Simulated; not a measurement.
# WO3La, PBE0: a self-consistent calculation at fixed positions

Program: an electronic-structure code (development build), plane waves with its own PAW datasets. The cell is a known structure type with other elements put in, then strained and with its atoms displaced. It was generated, and needn't be a real material.

## Input

Lengths are in Å, energies in eV and positions fractional. Keys for the starting density, mixing and convergence are left out.

```yaml
crystal:
  lattice:
    - [4.052709, 0.016109, -0.029094]
    - [0.016109, 4.114832, 0.026158]
    - [-0.029094, 0.026158, 4.066108]
  atoms:
    - { symbol: W, position: [0.495818, 0.496934, 0.50868], spin: 1.0 }
    - { symbol: O, position: [0.501099, 0.501406, 0.008788] }
    - { symbol: O, position: [0.993559, 0.491733, 0.497506] }
    - { symbol: O, position: [0.496804, 0.003449, 0.48332] }
    - { symbol: La, position: [0.003224, 0.991376, 0.007802] }
kpoints:
  mp_grid: { grid: [5, 5, 5], shift: [0, 0, 0] }
magnetization:
  spin_polarized: true
scf:
  occupations: { method: fermi_dirac, width: 0.0626 }
hamiltonian:
  pseudopotentials: { kind: paw }
  xc: pbe0
basis:
  ecutwfc: 420
```

## Result

- Free energy: -18341.6500 eV per cell, -3668.3300 eV per atom (its zero depends on the PAW datasets)
- Energy extrapolated to zero smearing: -18341.6491 eV per cell
- Valence electrons: 43
- k-points at the start of the run: 63
- Spin: collinear
- Total spin moment of the cell: about 1.1 μB

Electrons near each atom are the smooth valence density's integral over a sphere (radii in Å: W 1.40, O 0.95, La 1.40). The spheres may overlap, only waves up to 11 Å⁻¹ are summed, and the values aren't ionic charges. The spin moments are the program's own, from other spheres that don't overlap.

| Atom | Electrons | Spin moment, μB |
|---|---|---|
| W 1 | 12.96 | 0.50 |
| O 2 | 5.77 | 0.04 |
| O 3 | 5.78 | 0.04 |
| O 4 | 5.76 | 0.09 |
| La 5 | 8.02 | -0.01 |

Long-wave Fourier components of the smooth valence density, as its integral over the cell times exp(-iG·r), in electrons:

| h k l | d, Å | Re | Im |
|---|---|---|---|
| 0 1 0 | 4.114 | -8.76 | -0.19 |
| 0 0 1 | 4.066 | -8.78 | -0.69 |
| 1 0 0 | 4.052 | -8.81 | -0.24 |
| 0 1 1 | 2.911 | 6.39 | -0.02 |
| 1 1 0 | 2.899 | 6.33 | -0.03 |
| 1 0 -1 | 2.891 | 6.27 | -0.02 |
| 1 -1 0 | 2.876 | 6.20 | -0.35 |
| 0 1 -1 | 2.873 | 6.19 | 1.41 |
| 1 0 1 | 2.850 | 6.08 | 0.12 |
| 1 -1 -1 | 2.369 | 8.25 | -0.52 |
| 1 1 -1 | 2.362 | 8.21 | -0.30 |
| 1 1 1 | 2.359 | 8.16 | 0.54 |
| 1 -1 1 | 2.327 | 8.04 | 0.32 |
| 0 2 0 | 2.057 | 14.9 | 0.45 |

A later search on this cell and these settings reached a state 12 meV per atom lower, so the state above isn't the ground state.
